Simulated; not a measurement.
# SnAlGa4, r2SCAN: a self-consistent calculation at fixed positions

Program: an electronic-structure code (development build), plane waves with its own PAW datasets. The cell is a crystal's, with a point defect. It was generated, and needn't be a real material.

## Input

Lengths are in Å, energies in eV and positions fractional. Keys for the starting density, mixing and convergence are left out.

```yaml
crystal:
  lattice:
    - [-0.014249, 4.06441, -0.041]
    - [4.084022, -0.014249, -0.023224]
    - [2.075091, 2.096058, -6.989825]
  atoms:
    - { symbol: Sn, position: [0.97732, 0.982981, 0.998588] }
    - { symbol: Al, position: [0.736492, 0.261846, 0.492467] }
    - { symbol: Ga, position: [0.419158, 0.413614, 0.172762] }
    - { symbol: Ga, position: [0.156874, 0.638036, 0.671534] }
    - { symbol: Ga, position: [0.373138, 0.851481, 0.292452] }
    - { symbol: Ga, position: [0.605534, 0.570026, 0.852071] }
kpoints:
  mp_grid: { grid: [5, 5, 3], shift: [0.5, 0.0, 0.5] }
magnetization:
  spin_polarized: false
scf:
  occupations: { method: fermi_dirac }
  lower_state_search: "off"
hamiltonian:
  pseudopotentials: { kind: paw }
  xc: r2scan
basis:
  ecutwfc: 500
```

## Result

- Free energy: -21737.1848 eV per cell, -3622.8641 eV per atom (its zero depends on the PAW datasets)
- Energy extrapolated to zero smearing: -21737.1552 eV per cell
- Valence electrons: 69
- k-points at the start of the run: 38
- Spin: not polarised

Electrons near each atom are the smooth valence density's integral over a sphere (radii in Å: Sn 1.40, Al 1.40, Ga 1.40). The spheres may overlap, only waves up to 11 Å⁻¹ are summed, and the values aren't ionic charges.

| Atom | Electrons |
|---|---|
| Sn 1 | 12.25 |
| Al 2 | 1.72 |
| Ga 3 | 12.57 |
| Ga 4 | 12.17 |
| Ga 5 | 12.43 |
| Ga 6 | 12.41 |

Long-wave Fourier components of the smooth valence density, as its integral over the cell times exp(-iG·r), in electrons:

| h k l | d, Å | Re | Im |
|---|---|---|---|
| 0 0 1 | 6.956 | 14.1 | -1.99 |
| 0 1 1 | 3.931 | -5.51 | -15.1 |
| 1 0 1 | 3.922 | -9.07 | 21.3 |
| 0 1 0 | 3.906 | -8.99 | 15.2 |
| 1 0 0 | 3.880 | -8.99 | -12.2 |
| 0 0 2 | 3.478 | -12.3 | -1.66 |
| 1 0 2 | 3.088 | 5.31 | 4.87 |
| 0 1 2 | 3.083 | 8.07 | -1.90 |
| 0 1 -1 | 3.047 | 7.38 | 6.38 |
| 1 0 -1 | 3.026 | 7.48 | -4.71 |
| 1 -1 0 | 2.891 | 7.50 | 0.18 |
| 1 1 1 | 2.870 | 7.39 | -0.79 |
| 1 -1 1 | 2.675 | 24.2 | -1.87 |
| 1 1 2 | 2.675 | 25.8 | 1.55 |

This state isn't known to be the ground state.
